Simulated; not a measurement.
# Ba2Co2S4, r2SCAN: a self-consistent calculation at fixed positions

Program: an electronic-structure code (development build), plane waves with its own PAW datasets. The cell matches entry 2020225 of the Crystallography Open Database, at 0.971 times its volume per atom.

## Input

Lengths are in Å, energies in eV and positions fractional. Keys for the starting density, mixing and convergence are left out.

```yaml
crystal:
  lattice:
    - [4.5246921, 0.0, 0.0]
    - [0.0, 8.84839678, 0.0]
    - [-4.49039553, 0.0, 4.5281673]
  atoms:
    - { symbol: Ba, position: [0.0, 0.1976, 0.25] }
    - { symbol: Ba, position: [0.0, 0.8024, 0.75] }
    - { symbol: Co, position: [0.0, 0.5938, 0.25], spin: 3.0 }
    - { symbol: Co, position: [0.0, 0.4062, 0.75], spin: -3.0 }
    - { symbol: S, position: [0.0, 0.849, 0.25] }
    - { symbol: S, position: [0.0, 0.151, 0.75] }
    - { symbol: S, position: [0.5, 0.5, 0.25] }
    - { symbol: S, position: [0.5, 0.5, 0.75] }
kpoints:
  mp_grid: { grid: [6, 2, 4], shift: [0.0, 0.5, 0.0] }
magnetization:
  spin_polarized: true
scf:
  occupations: { method: fermi_dirac, width: 0.0355 }
hamiltonian:
  pseudopotentials: { kind: paw }
  xc: r2scan
basis:
  ecutwfc: 500
```

## Result

- Free energy: -25826.3609 eV per cell, -3228.2951 eV per atom (its zero depends on the PAW datasets)
- Energy extrapolated to zero smearing: -25826.3555 eV per cell
- Valence electrons: 78
- k-points at the start of the run: 14
- Spin: collinear
- Total spin moment of the cell: about 0.3 μB

Electrons near each atom are the smooth valence density's integral over a sphere (radii in Å: Ba 1.40, Co 1.39, S 1.32). The spheres may overlap, only waves up to 11 Å⁻¹ are summed, and the values aren't ionic charges. The spin moments are the program's own, from other spheres that don't overlap.

| Atom | Electrons | Spin moment, μB |
|---|---|---|
| Ba 1 | 7.35 | 0.01 |
| Ba 2 | 7.35 | -0.01 |
| Co 3 | 16.53 | 2.24 |
| Co 4 | 16.56 | -2.07 |
| S 5 | 5.41 | 0.07 |
| S 6 | 5.41 | -0.06 |
| S 7 | 5.48 | 0.03 |
| S 8 | 5.48 | 0.03 |

Long-wave Fourier components of the smooth valence density, as the integral over the cell of the density times exp(-iG·r), in electrons:

| h k l | d, Å | Re | Im |
|---|---|---|---|
| 0 1 0 | 8.848 | -26.0 | -0.01 |
| 0 0 1 | 4.528 | 0.00 | 0.03 |
| 1 0 -1 | 4.525 | 0.00 | -0.03 |
| 0 2 0 | 4.424 | 7.58 | 0.01 |
| 0 1 1 | 4.031 | 12.3 | -0.02 |
| 0 1 -1 | 4.031 | -12.3 | 0.02 |
| 1 1 -1 | 4.028 | -12.3 | 0.02 |
| 1 -1 -1 | 4.028 | 12.3 | 0.02 |
| 1 0 0 | 3.213 | 33.5 | 0.00 |
| 1 0 -2 | 3.189 | -33.4 | 0.00 |
| 0 2 1 | 3.164 | -22.7 | 0.01 |
| 0 2 -1 | 3.164 | 22.7 | -0.01 |
| 1 2 -1 | 3.163 | 22.7 | -0.01 |
| 1 -2 -1 | 3.163 | -22.7 | -0.01 |

This state isn't known to be the ground state.
